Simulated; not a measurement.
# Ag3SI, a composed functional: a self-consistent calculation at fixed positions

Program: an electronic-structure code (development build), plane waves with its own PAW datasets. The cell is strained, with displaced atoms. It was generated, and needn't be a real material.

## Input

Lengths are in Å, energies in eV and positions fractional. Keys for the starting density, mixing and convergence are left out.

```yaml
crystal:
  lattice:
    - [4.727144, -0.004638, 0.024849]
    - [-0.004638, 4.735678, -0.06746]
    - [0.024849, -0.06746, 4.738439]
  atoms:
    - { symbol: Ag, position: [0.555981, 0.936523, 0.01503] }
    - { symbol: Ag, position: [0.985178, 0.530877, 0.890899] }
    - { symbol: Ag, position: [0.914966, 0.994329, 0.527536] }
    - { symbol: S, position: [0.050069, 0.020214, 0.019917] }
    - { symbol: I, position: [0.499724, 0.523413, 0.487645] }
kpoints:
  mp_grid: { grid: [4, 4, 4], shift: [0.0, 0.5, 0.0] }
magnetization:
  spin_polarized: false
scf:
  occupations: { method: gaussian, width: 0.1735 }
  lower_state_search: "off"
hamiltonian:
  pseudopotentials: { kind: paw }
  xc: { exchange: rpbe, correlation: pbe }
basis:
  ecutwfc: 420
```

## Result

- Free energy: -31222.9031 eV per cell, -6244.5806 eV per atom (its zero depends on the PAW datasets)
- Energy extrapolated to zero smearing: -31222.9031 eV per cell
- Valence electrons: 80
- k-points at the start of the run: 32
- Spin: not polarised

Electrons near each atom are the smooth valence density's integral over a sphere (radii in Å: Ag 1.40, S 1.32, I 1.40). The spheres may overlap, only waves up to 11 Å⁻¹ are summed, and the values aren't ionic charges.

| Atom | Electrons |
|---|---|
| Ag 1 | 18.16 |
| Ag 2 | 18.11 |
| Ag 3 | 18.11 |
| S 4 | 5.64 |
| I 5 | 15.12 |

Long-wave Fourier components of the smooth valence density, as its integral over the cell times exp(-iG·r), in electrons:

| h k l | d, Å | Re | Im |
|---|---|---|---|
| 0 0 1 | 4.737 | 3.30 | 9.71 |
| 0 1 0 | 4.734 | 5.86 | 11.2 |
| 1 0 0 | 4.727 | 5.19 | 13.7 |
| 0 1 -1 | 3.397 | 3.99 | 11.7 |
| 1 0 1 | 3.364 | -1.45 | 10.2 |
| 1 -1 0 | 3.348 | 2.96 | 13.0 |
| 1 1 0 | 3.342 | -1.92 | 5.13 |
| 1 0 -1 | 3.329 | 1.85 | -14.3 |
| 0 1 1 | 3.302 | 1.46 | -1.99 |
| 1 -1 1 | 2.770 | -32.8 | -7.55 |
| 1 1 -1 | 2.747 | -35.7 | 0.09 |
| 1 1 1 | 2.715 | -39.6 | -11.0 |
| 1 -1 -1 | 2.699 | -36.1 | 3.58 |
| 0 0 2 | 2.368 | 31.2 | 5.49 |

This state isn't known to be the ground state.
